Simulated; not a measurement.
# Ni2F6, LDA: a self-consistent calculation at fixed positions

Program: an electronic-structure code (development build), plane waves with its own PAW datasets. The cell is a known structure type with other elements put in, at an estimated volume. It was generated, and needn't be a real material.

## Input

Lengths are in Å, energies in eV and positions fractional. Keys for the starting density, mixing and convergence are left out.

```yaml
crystal:
  lattice:
    - [0.0, 3.79874319, 3.79874319]
    - [3.79874319, 0.0, 3.79874319]
    - [3.79874319, 3.79874319, 0.0]
  atoms:
    - { symbol: Ni, position: [0.0, 0.0, 0.0], spin: 3.0 }
    - { symbol: Ni, position: [0.5, 0.5, 0.5], spin: 3.0 }
    - { symbol: F, position: [0.75, 0.25, 0.25] }
    - { symbol: F, position: [0.25, 0.75, 0.75] }
    - { symbol: F, position: [0.25, 0.75, 0.25] }
    - { symbol: F, position: [0.75, 0.25, 0.75] }
    - { symbol: F, position: [0.25, 0.25, 0.75] }
    - { symbol: F, position: [0.75, 0.75, 0.25] }
kpoints:
  mp_grid: { grid: [4, 4, 4], shift: [0.0, 0.0, 0.0] }
magnetization:
  spin_polarized: true
scf:
  occupations: { method: gaussian, width: 0.0504 }
hamiltonian:
  pseudopotentials: { kind: paw }
  xc: lda
basis:
  ecutwfc: 420
```

## Result

- Free energy: -16303.6851 eV per cell, -2037.9606 eV per atom (its zero depends on the PAW datasets)
- Energy extrapolated to zero smearing: -16303.6750 eV per cell
- Valence electrons: 78
- k-points at the start of the run: 8
- Spin: collinear
- Total spin moment of the cell: about 1.4 μB

Electrons near each atom are the smooth valence density's integral over a sphere (radii in Å: Ni 1.38, F 0.96). The spheres may overlap, only waves up to 11 Å⁻¹ are summed, and the values aren't ionic charges. The spin moments are the program's own, from other spheres that don't overlap.

| Atom | Electrons | Spin moment, μB |
|---|---|---|
| Ni 1 | 18.26 | 0.53 |
| Ni 2 | 18.26 | 0.53 |
| F 3 | 6.64 | 0.04 |
| F 4 | 6.64 | 0.04 |
| F 5 | 6.64 | 0.04 |
| F 6 | 6.64 | 0.04 |
| F 7 | 6.64 | 0.04 |
| F 8 | 6.64 | 0.04 |

Long-wave Fourier components of the smooth valence density, as the integral over the cell of the density times exp(-iG·r), in electrons:

| h k l | d, Å | Re | Im |
|---|---|---|---|
| 0 1 1 | 3.799 | 40.9 | 0.00 |
| 1 0 1 | 3.799 | 40.9 | 0.00 |
| 1 1 0 | 3.799 | 40.9 | 0.00 |
| 0 1 -1 | 2.686 | 15.0 | 0.00 |
| 1 0 -1 | 2.686 | 15.0 | 0.00 |
| 1 1 2 | 2.686 | 15.0 | 0.00 |
| 1 2 1 | 2.686 | 15.0 | 0.00 |
| 1 -1 0 | 2.686 | 15.0 | 0.00 |
| 2 1 1 | 2.686 | 15.0 | 0.00 |
| 0 0 2 | 2.193 | -3.55 | 0.00 |
| 0 2 0 | 2.193 | -3.55 | 0.00 |
| 2 0 0 | 2.193 | -3.55 | 0.00 |
| 2 2 2 | 2.193 | -3.55 | 0.00 |
| 0 2 2 | 1.899 | 42.2 | 0.00 |

This state isn't known to be the ground state.
